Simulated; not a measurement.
# PbSr3, PBE: a self-consistent calculation at fixed positions

Program: an electronic-structure code (development build), plane waves with its own PAW datasets. The cell is a known structure type with other elements put in, then strained and with its atoms displaced. It was generated, and needn't be a real material.

## Input

Lengths are in Å, energies in eV and positions fractional. Keys for the starting density, mixing and convergence are left out.

```yaml
crystal:
  lattice:
    - [0.173656, 4.178174, 4.208135]
    - [4.269967, 0.083587, 4.298203]
    - [4.234262, 4.232537, 0.119292]
  atoms:
    - { symbol: Pb, position: [0.006736, 0.992343, 0.981463] }
    - { symbol: Sr, position: [0.50367, 0.526019, 0.458621] }
    - { symbol: Sr, position: [0.247812, 0.189791, 0.290644] }
    - { symbol: Sr, position: [0.791324, 0.78431, 0.720132] }
kpoints:
  mp_grid: { grid: [4, 4, 4], shift: [0.0, 0.0, 0.0] }
magnetization:
  spin_polarized: false
scf:
  occupations: { method: fermi_dirac }
  lower_state_search: "off"
hamiltonian:
  pseudopotentials: { kind: paw }
  xc: pbe
basis:
  ecutwfc: 420
```

## Result

- Free energy: -22539.1817 eV per cell, -5634.7954 eV per atom (its zero depends on the PAW datasets)
- Energy extrapolated to zero smearing: -22539.1274 eV per cell
- Valence electrons: 44
- k-points at the start of the run: 36
- Spin: not polarised

Electrons near each atom are the smooth valence density's integral over a sphere (radii in Å: Pb 1.40, Sr 1.40). The spheres may overlap, only waves up to 11 Å⁻¹ are summed, and the values aren't ionic charges.

| Atom | Electrons |
|---|---|
| Pb 1 | 12.05 |
| Sr 2 | 8.10 |
| Sr 3 | 8.09 |
| Sr 4 | 8.08 |

Long-wave Fourier components of the smooth valence density, as its integral over the cell times exp(-iG·r), in electrons:

| h k l | d, Å | Re | Im |
|---|---|---|---|
| 1 1 1 | 4.964 | 0.82 | 1.05 |
| 0 1 0 | 4.833 | 8.08 | 1.98 |
| 0 0 1 | 4.780 | 0.95 | -0.42 |
| 1 0 0 | 4.696 | 5.72 | -0.53 |
| 1 1 0 | 4.189 | 4.73 | -0.63 |
| 1 0 1 | 4.162 | 3.62 | 4.14 |
| 0 1 1 | 4.160 | 3.51 | 1.63 |
| 1 2 1 | 3.028 | 20.1 | 0.90 |
| 1 1 2 | 2.992 | 20.6 | 2.27 |
| 2 1 1 | 2.961 | 20.1 | -0.85 |
| 0 1 -1 | 2.944 | 19.1 | -1.44 |
| 1 -1 0 | 2.895 | 19.9 | -1.81 |
| 1 0 -1 | 2.881 | 19.3 | -3.07 |
| 2 2 1 | 2.571 | 6.83 | 0.70 |

This state isn't known to be the ground state.
